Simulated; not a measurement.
# Ba2S6Ti2, a composed functional +U: a self-consistent calculation at fixed positions

Program: an electronic-structure code (development build), plane waves with its own PAW datasets. The cell is strained, with displaced atoms. It was generated, and needn't be a real material.

## Input

Lengths are in Å, energies in eV and positions fractional. Keys for the starting density, mixing and convergence are left out.

```yaml
crystal:
  lattice:
    - [6.910651, -0.060201, -0.046508]
    - [-3.507462, 5.520346, -0.301936]
    - [-0.039764, -0.321046, 5.899727]
  atoms:
    - { symbol: Ba, position: [0.651915, 0.325925, 0.227484] }
    - { symbol: Ba, position: [0.314776, 0.658039, 0.737264] }
    - { symbol: S, position: [0.182719, 0.842393, 0.243635] }
    - { symbol: S, position: [0.340538, 0.15967, 0.765597] }
    - { symbol: S, position: [0.142508, 0.321302, 0.2481] }
    - { symbol: S, position: [0.850679, 0.181055, 0.74922] }
    - { symbol: S, position: [0.661032, 0.841843, 0.260507] }
    - { symbol: S, position: [0.8181, 0.643036, 0.768504] }
    - { symbol: Ti, position: [0.9825, 0.015663, 0.486352] }
    - { symbol: Ti, position: [0.01059, 0.98708, 0.007301] }
kpoints:
  mp_grid: { grid: [3, 4, 3], shift: [0.0, 0.0, 0.5] }
magnetization:
  spin_polarized: false
scf:
  occupations: { method: fermi_dirac }
  lower_state_search: "off"
hamiltonian:
  pseudopotentials: { kind: paw }
  xc: { exchange: r2scan, correlation: pbesol }
  hubbard:
    projectors: all-electron-ortho-atomic
    sites: [{ species: Ti, l: d, u_eff: 1.09 }]
basis:
  ecutwfc: 500
```

## Result

- Free energy: -22433.3274 eV per cell, -2243.3327 eV per atom (its zero depends on the PAW datasets)
- Energy extrapolated to zero smearing: -22433.3177 eV per cell
- Valence electrons: 80
- k-points at the start of the run: 19
- Spin: not polarised

Electrons near each atom are the smooth valence density's integral over a sphere (radii in Å: Ba 1.40, S 1.32, Ti 1.40). The spheres may overlap, only waves up to 11 Å⁻¹ are summed, and the values aren't ionic charges.

| Atom | Electrons |
|---|---|
| Ba 1 | 7.33 |
| Ba 2 | 7.33 |
| S 3 | 5.45 |
| S 4 | 5.42 |
| S 5 | 5.59 |
| S 6 | 5.47 |
| S 7 | 5.50 |
| S 8 | 5.46 |
| Ti 9 | 11.13 |
| Ti 10 | 11.22 |

Eigenvalues of the Hubbard occupation matrices (for one spin):

- Ti 9 3d: 0.16 0.18 0.23 0.35 0.38
- Ti 10 3d: 0.13 0.21 0.22 0.34 0.40

Long-wave Fourier components of the smooth valence density, as the integral over the cell of the density times exp(-iG·r), in electrons:

| h k l | d, Å | Re | Im |
|---|---|---|---|
| 1 -1 0 | 5.892 | 16.3 | 0.35 |
| 0 0 1 | 5.870 | 1.45 | -1.26 |
| 1 0 0 | 5.789 | 18.0 | -0.17 |
| 0 1 0 | 5.464 | 17.7 | -1.47 |
| 1 0 -1 | 4.280 | -2.55 | -0.54 |
| 1 -1 1 | 4.263 | -1.40 | -6.87 |
| 0 1 -1 | 4.247 | 2.10 | 3.48 |
| 1 -1 -1 | 4.061 | 1.75 | -3.93 |
| 1 0 1 | 3.980 | 2.31 | -1.29 |
| 0 1 1 | 3.791 | -2.21 | -2.22 |
| 2 -1 0 | 3.455 | 17.0 | 4.03 |
| 1 -2 0 | 3.248 | 16.2 | 1.00 |
| 1 1 0 | 3.197 | 16.5 | -1.04 |
| 2 -1 -1 | 2.997 | 0.78 | -2.86 |

This state isn't known to be the ground state.
